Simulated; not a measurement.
# W2Co2O8, r2SCAN: a self-consistent calculation at fixed positions

Program: an electronic-structure code (development build), plane waves with its own PAW datasets. The cell is a known structure type with other elements put in, at an estimated volume. It was generated, and needn't be a real material.

## Input

Lengths are in Å, energies in eV and positions fractional. Keys for the starting density, mixing and convergence are left out.

```yaml
crystal:
  lattice:
    - [4.53516235, 0.0, 0.0]
    - [0.01522702, 5.45275948, 0.0]
    - [0.27757153, -0.0441637, 4.96455549]
  atoms:
    - { symbol: W, position: [0.0, 0.1867, 0.25] }
    - { symbol: W, position: [0.0, 0.8133, 0.75] }
    - { symbol: Co, position: [0.5, 0.6701, 0.25] }
    - { symbol: Co, position: [0.5, 0.3299, 0.75] }
    - { symbol: O, position: [0.253, 0.397, 0.3852] }
    - { symbol: O, position: [0.747, 0.397, 0.1148] }
    - { symbol: O, position: [0.747, 0.603, 0.6148] }
    - { symbol: O, position: [0.253, 0.603, 0.8852] }
    - { symbol: O, position: [0.226, 0.897, 0.4263] }
    - { symbol: O, position: [0.774, 0.897, 0.0737] }
    - { symbol: O, position: [0.774, 0.103, 0.5737] }
    - { symbol: O, position: [0.226, 0.103, 0.9263] }
kpoints:
  mp_grid: { grid: [4, 4, 4], shift: [0.5, 0.0, 0.0] }
magnetization:
  spin_polarized: false
scf:
  occupations: { method: fermi_dirac, width: 0.0619 }
  lower_state_search: "off"
hamiltonian:
  pseudopotentials: { kind: paw }
  xc: r2scan
basis:
  ecutwfc: 500
```

## Result

- Free energy: -35606.6921 eV per cell, -2967.2243 eV per atom (its zero depends on the PAW datasets)
- Energy extrapolated to zero smearing: -35606.6542 eV per cell
- Valence electrons: 110
- k-points at the start of the run: 32
- Spin: not polarised

Electrons near each atom are the smooth valence density's integral over a sphere (radii in Å: W 1.40, Co 1.39, O 0.95). The spheres may overlap, only waves up to 11 Å⁻¹ are summed, and the values aren't ionic charges.

| Atom | Electrons |
|---|---|
| W 1 | 13.71 |
| W 2 | 13.71 |
| Co 3 | 17.03 |
| Co 4 | 17.03 |
| O 5 | 5.84 |
| O 6 | 5.83 |
| O 7 | 5.84 |
| O 8 | 5.83 |
| O 9 | 5.84 |
| O 10 | 5.85 |
| O 11 | 5.84 |
| O 12 | 5.85 |

Long-wave Fourier components of the smooth valence density, as the integral over the cell of the density times exp(-iG·r), in electrons:

| h k l | d, Å | Re | Im |
|---|---|---|---|
| 0 1 0 | 5.452 | -6.07 | 0.00 |
| 1 0 0 | 4.528 | -6.36 | 0.00 |
| 0 1 -1 | 3.687 | -5.40 | 0.00 |
| 0 1 1 | 3.655 | 5.44 | 0.00 |
| 1 1 0 | 3.489 | 21.7 | 0.00 |
| 1 -1 0 | 3.478 | 21.7 | 0.00 |
| 1 -1 1 | 2.916 | 34.8 | 0.00 |
| 1 1 1 | 2.906 | -34.7 | 0.00 |
| 1 1 -1 | 2.806 | 31.1 | 0.00 |
| 1 -1 -1 | 2.786 | -30.9 | 0.00 |
| 0 2 0 | 2.726 | -12.6 | 0.00 |
| 0 0 2 | 2.482 | -22.5 | 0.00 |
| 0 2 -1 | 2.399 | 10.2 | 0.00 |
| 0 2 1 | 2.381 | -10.2 | 0.00 |

This state isn't known to be the ground state. Spin polarisation was switched off, and a magnetic state may lie much lower.
